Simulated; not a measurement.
# O3CrHf, B3LYP: a self-consistent calculation at fixed positions

Program: an electronic-structure code (development build), plane waves with its own PAW datasets. The cell is a known structure type with other elements put in, then strained and with its atoms displaced. It was generated, and needn't be a real material.

## Input

Lengths are in Å, energies in eV and positions fractional. Keys for the starting density, mixing and convergence are left out.

```yaml
crystal:
  lattice:
    - [3.669655, -0.014946, -0.003575]
    - [-0.014946, 3.76351, 0.056524]
    - [-0.003575, 0.056524, 3.657269]
  atoms:
    - { symbol: O, position: [0.489722, 0.495306, 0.99845] }
    - { symbol: O, position: [0.002323, 0.506126, 0.498801] }
    - { symbol: O, position: [0.498064, 0.992168, 0.512937] }
    - { symbol: Cr, position: [0.498956, 0.501214, 0.497637], spin: 3.0 }
    - { symbol: Hf, position: [0.009252, 0.995, 0.000499] }
kpoints:
  mp_grid: { grid: [3, 3, 3], shift: [0, 0, 0] }
magnetization:
  spin_polarized: true
scf:
  occupations: { method: fermi_dirac }
hamiltonian:
  pseudopotentials: { kind: paw }
  xc: b3lyp
basis:
  ecutwfc: 420
```

## Result

The hybrid ran on the mesh above. Its free energy and density were then corrected to a 5×5×5 mesh, by adding the change that a BLYP run showed between the two meshes.

- Free energy: -20826.8309 eV per cell, -4165.3662 eV per atom (its zero depends on the PAW datasets)
- Valence electrons: 58
- k-points at the start of the run: 14
- Spin: collinear
- Total spin moment of the cell: about 2.0 μB

Electrons near each atom are the smooth valence density's integral over a sphere (radii in Å: O 0.95, Cr 1.40, Hf 1.40). The spheres may overlap, only waves up to 11 Å⁻¹ are summed, and the values aren't ionic charges. The spin moments are the program's own, from other spheres that don't overlap.

| Atom | Electrons | Spin moment, μB |
|---|---|---|
| O 1 | 5.87 | 0.05 |
| O 2 | 5.87 | 0.05 |
| O 3 | 5.83 | 0.04 |
| Cr 4 | 15.64 | 2.11 |
| Hf 5 | 23.54 | -0.37 |

Long-wave Fourier components of the smooth valence density, as its integral over the cell times exp(-iG·r), in electrons:

| h k l | d, Å | Re | Im |
|---|---|---|---|
| 0 1 0 | 3.762 | 3.92 | 0.99 |
| 1 0 0 | 3.670 | 3.81 | -1.66 |
| 0 0 1 | 3.656 | 3.84 | 0.21 |
| 0 1 1 | 2.663 | 20.4 | 0.36 |
| 1 -1 0 | 2.637 | 20.2 | -1.11 |
| 1 1 0 | 2.616 | 20.1 | -0.08 |
| 1 0 -1 | 2.592 | 19.8 | -0.69 |
| 1 0 1 | 2.588 | 19.8 | -1.34 |
| 0 1 -1 | 2.583 | 19.9 | -0.46 |
| 1 -1 -1 | 2.162 | 16.1 | -0.85 |
| 1 1 1 | 2.148 | 16.0 | -0.36 |
| 1 -1 1 | 2.116 | 15.7 | -1.54 |
| 1 1 -1 | 2.108 | 15.6 | 0.36 |
| 0 2 0 | 1.881 | 25.9 | 0.84 |

This state isn't known to be the ground state. A hybrid can settle in a wrong state on a partly filled d or f shell, so these values are doubtful.
